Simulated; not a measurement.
# KO2Eu, revPBE with spin-orbit coupling: a self-consistent calculation at fixed positions

Program: an electronic-structure code (development build), plane waves with its own PAW datasets. The cell is a known structure type with other elements put in, then strained and with its atoms displaced. It was generated, and needn't be a real material.

## Input

Lengths are in Å, energies in eV and positions fractional. Keys for the starting density, mixing and convergence are left out.

```yaml
crystal:
  lattice:
    - [1.843186, 3.215012, 0.018846]
    - [-1.873208, 3.232346, 0.024096]
    - [0.001041, -2.106773, 6.202978]
  atoms:
    - { symbol: K, position: [0.9867, 0.015135, 0.002901] }
    - { symbol: O, position: [0.218877, 0.246614, 0.694225] }
    - { symbol: O, position: [0.759658, 0.768159, 0.312272] }
    - { symbol: Eu, position: [0.515753, 0.469941, 0.492505], spin: 7, spin_axis: [0.00016, -0.3216, 0.94688] }
kpoints:
  mp_grid: { grid: [6, 6, 3], shift: [0.0, 0.5, 0.5] }
magnetization:
  noncollinear: true
  spin_orbit: true
scf:
  occupations: { method: gaussian, width: 0.2151 }
hamiltonian:
  pseudopotentials: { kind: paw_fr }
  xc: revpbe
basis:
  ecutwfc: 420
```

## Result

- Free energy: -11465.9612 eV per cell, -2866.4903 eV per atom (its zero depends on the PAW datasets)
- Energy extrapolated to zero smearing: -11465.9150 eV per cell
- Valence electrons: 38
- k-points at the start of the run: 108
- Spin: spinor wavefunctions
- Total spin moment of the cell: about (0.0, 0.0, 6.0) μB

Electrons near each atom are the smooth valence density's integral over a sphere (radii in Å: K 1.40, O 0.95, Eu 1.40). The spheres may overlap, only waves up to 11 Å⁻¹ are summed, and the values aren't ionic charges. The spin moments are the program's own, under a smooth weight round each atom that overlaps its neighbours', so an atom can show some of a neighbour's spin and they needn't add up to the total.

| Atom | Electrons | Spin moment (x, y, z), μB |
|---|---|---|
| K 1 | 7.87 | 0.00, 0.00, 0.00 |
| O 2 | 5.58 | 0.00, 0.00, -0.09 |
| O 3 | 5.61 | 0.00, 0.00, -0.04 |
| Eu 4 | 14.72 | -0.04, -0.02, 5.88 |

Long-wave Fourier components of the smooth valence density, as the integral over the cell of the density times exp(-iG·r), in electrons:

| h k l | d, Å | Re | Im |
|---|---|---|---|
| 0 0 1 | 6.217 | -11.0 | -0.71 |
| 0 1 0 | 3.190 | -3.96 | -2.43 |
| 1 1 -1 | 3.169 | -3.06 | -0.33 |
| 1 0 0 | 3.163 | -3.48 | 1.52 |
| 0 0 2 | 3.108 | 8.19 | 1.04 |
| 1 1 0 | 3.059 | 5.79 | 0.63 |
| 0 1 -1 | 3.046 | 5.94 | 1.21 |
| 1 0 -1 | 3.029 | 5.77 | -1.68 |
| 0 1 1 | 2.668 | 20.5 | 0.99 |
| 1 0 1 | 2.647 | 20.4 | 0.20 |
| 1 1 -2 | 2.635 | 20.1 | 0.51 |
| 1 1 1 | 2.455 | 0.40 | -1.20 |
| 0 1 -2 | 2.432 | 1.01 | -1.00 |
| 1 0 -2 | 2.426 | 0.71 | 2.45 |

This state isn't known to be the ground state.
